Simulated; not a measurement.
# Bi2Ag4, LDA: a self-consistent calculation at fixed positions

Program: an electronic-structure code (development build), plane waves with its own PAW datasets. The cell is a known structure type with other elements put in, then strained and with its atoms displaced. It was generated, and needn't be a real material.

## Input

Lengths are in Å, energies in eV and positions fractional. Keys for the starting density, mixing and convergence are left out.

```yaml
crystal:
  lattice:
    - [-0.001246, 5.592787, 0.002647]
    - [6.893916, -2.79793, -0.007361]
    - [2.990244, -0.003683, -6.373516]
  atoms:
    - { symbol: Bi, position: [0.861793, 0.651676, 0.627736] }
    - { symbol: Bi, position: [0.152423, 0.376994, 0.374511] }
    - { symbol: Ag, position: [0.139374, 0.334327, 0.831084] }
    - { symbol: Ag, position: [0.868491, 0.714985, 0.154741] }
    - { symbol: Ag, position: [0.517044, 0.035162, 0.712497] }
    - { symbol: Ag, position: [0.530721, 0.931989, 0.285161] }
kpoints:
  mp_grid: { grid: [4, 3, 3], shift: [0.0, 0.5, 0.5] }
magnetization:
  spin_polarized: false
scf:
  occupations: { method: fermi_dirac, width: 0.0411 }
  lower_state_search: "off"
hamiltonian:
  pseudopotentials: { kind: paw }
  xc: lda
basis:
  ecutwfc: 420
```

## Result

- Free energy: -53995.9373 eV per cell, -8999.3229 eV per atom (its zero depends on the PAW datasets)
- Energy extrapolated to zero smearing: -53995.9251 eV per cell
- Valence electrons: 106
- k-points at the start of the run: 19
- Spin: not polarised

Electrons near each atom are the smooth valence density's integral over a sphere (radii in Å: Bi 1.40, Ag 1.40). The spheres may overlap, only waves up to 11 Å⁻¹ are summed, and the values aren't ionic charges.

| Atom | Electrons |
|---|---|
| Bi 1 | 12.60 |
| Bi 2 | 12.60 |
| Ag 3 | 17.79 |
| Ag 4 | 17.78 |
| Ag 5 | 17.73 |
| Ag 6 | 17.74 |

Long-wave Fourier components of the smooth valence density, as its integral over the cell times exp(-iG·r), in electrons:

| h k l | d, Å | Re | Im |
|---|---|---|---|
| 0 0 1 | 6.371 | -7.51 | 0.87 |
| 0 1 0 | 6.238 | 3.55 | 6.77 |
| 0 1 1 | 5.880 | 21.2 | -1.64 |
| 1 -1 0 | 5.104 | -9.95 | 9.79 |
| 1 0 0 | 5.104 | 3.50 | 3.72 |
| 1 -1 -1 | 4.374 | 8.60 | 2.81 |
| 1 0 1 | 4.369 | 17.5 | 0.53 |
| 0 1 -1 | 3.733 | -24.0 | 2.60 |
| 1 0 -1 | 3.684 | -0.63 | -0.33 |
| 1 -1 1 | 3.681 | 11.5 | -6.08 |
| 0 1 2 | 3.505 | 14.2 | -6.53 |
| 1 -2 -1 | 3.487 | -6.17 | 4.03 |
| 1 1 1 | 3.485 | 6.03 | -1.05 |
| 0 2 1 | 3.438 | -0.38 | 6.66 |

This state isn't known to be the ground state.
